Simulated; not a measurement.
# PtCs2Br6, PBE: a self-consistent calculation at fixed positions

Program: an electronic-structure code (development build), plane waves with its own PAW datasets. The cell is a slab in vacuum. It was generated, and needn't be a real material.

## Input

Lengths are in Å, energies in eV and positions fractional. Keys for the starting density, mixing and convergence are left out.

```yaml
crystal:
  lattice:
    - [7.049318, 0.0, 0.0]
    - [-3.488046, -6.255963, 0.0]
    - [0.0, 0.0, 21.72052735]
  atoms:
    - { symbol: Pt, position: [0.256378, 0.667292, 0.60866512] }
    - { symbol: Cs, position: [0.262405, 0.69043, 0.39133488] }
    - { symbol: Cs, position: [0.926753, 0.998615, 0.53061731] }
    - { symbol: Br, position: [0.725928, 0.190247, 0.40114998] }
    - { symbol: Br, position: [0.377726, 0.949366, 0.5430999] }
    - { symbol: Br, position: [0.419184, 0.501847, 0.53415966] }
    - { symbol: Br, position: [0.818471, 0.732292, 0.40870096] }
    - { symbol: Br, position: [0.275946, 0.220868, 0.39871193] }
    - { symbol: Br, position: [0.943758, 0.55707, 0.54208367] }
kpoints:
  mp_grid: { grid: [3, 3, 1], shift: [0.0, 0.5, 0.0] }
magnetization:
  spin_polarized: false
scf:
  occupations: { method: fermi_dirac, width: 0.0209 }
  lower_state_search: "off"
hamiltonian:
  pseudopotentials: { kind: paw }
  xc: pbe
efield:
  axis: 3
  dipole_correction: true
basis:
  ecutwfc: 420
```

## Result

- Free energy: -40566.9411 eV per cell, -4507.4379 eV per atom (its zero depends on the PAW datasets)
- Energy extrapolated to zero smearing: -40566.9352 eV per cell
- Valence electrons: 78
- k-points at the start of the run: 5
- Spin: not polarised

Electrons near each atom are the smooth valence density's integral over a sphere (radii in Å: Pt 1.40, Cs 1.40, Br 1.40). The spheres may overlap, only waves up to 11 Å⁻¹ are summed, and the values aren't ionic charges.

| Atom | Electrons |
|---|---|
| Pt 1 | 16.93 |
| Cs 2 | 6.70 |
| Cs 3 | 6.72 |
| Br 4 | 5.89 |
| Br 5 | 6.20 |
| Br 6 | 5.99 |
| Br 7 | 5.96 |
| Br 8 | 5.89 |
| Br 9 | 6.07 |

Long-wave Fourier components of the smooth valence density, as its integral over the cell times exp(-iG·r), in electrons:

| h k l | d, Å | Re | Im |
|---|---|---|---|
| 0 0 1 | 21.721 | -66.2 | 0.54 |
| 0 0 2 | 10.860 | 36.8 | -2.74 |
| 0 0 3 | 7.240 | -3.79 | 6.76 |
| 0 1 0 | 6.256 | -6.69 | 18.5 |
| 1 0 0 | 6.157 | 1.68 | -18.7 |
| 1 -1 0 | 6.126 | -12.9 | 7.05 |
| 0 1 1 | 6.012 | -4.18 | -19.7 |
| 0 1 -1 | 6.012 | 14.0 | -10.1 |
| 1 0 1 | 5.924 | 7.20 | 14.3 |
| 1 0 -1 | 5.924 | -10.9 | 14.3 |
| 1 -1 1 | 5.896 | 4.37 | -12.8 |
| 1 -1 -1 | 5.896 | 14.1 | 2.27 |
| 0 0 4 | 5.430 | -18.9 | -11.0 |
| 0 1 2 | 5.421 | 13.5 | 13.4 |

This state isn't known to be the ground state.
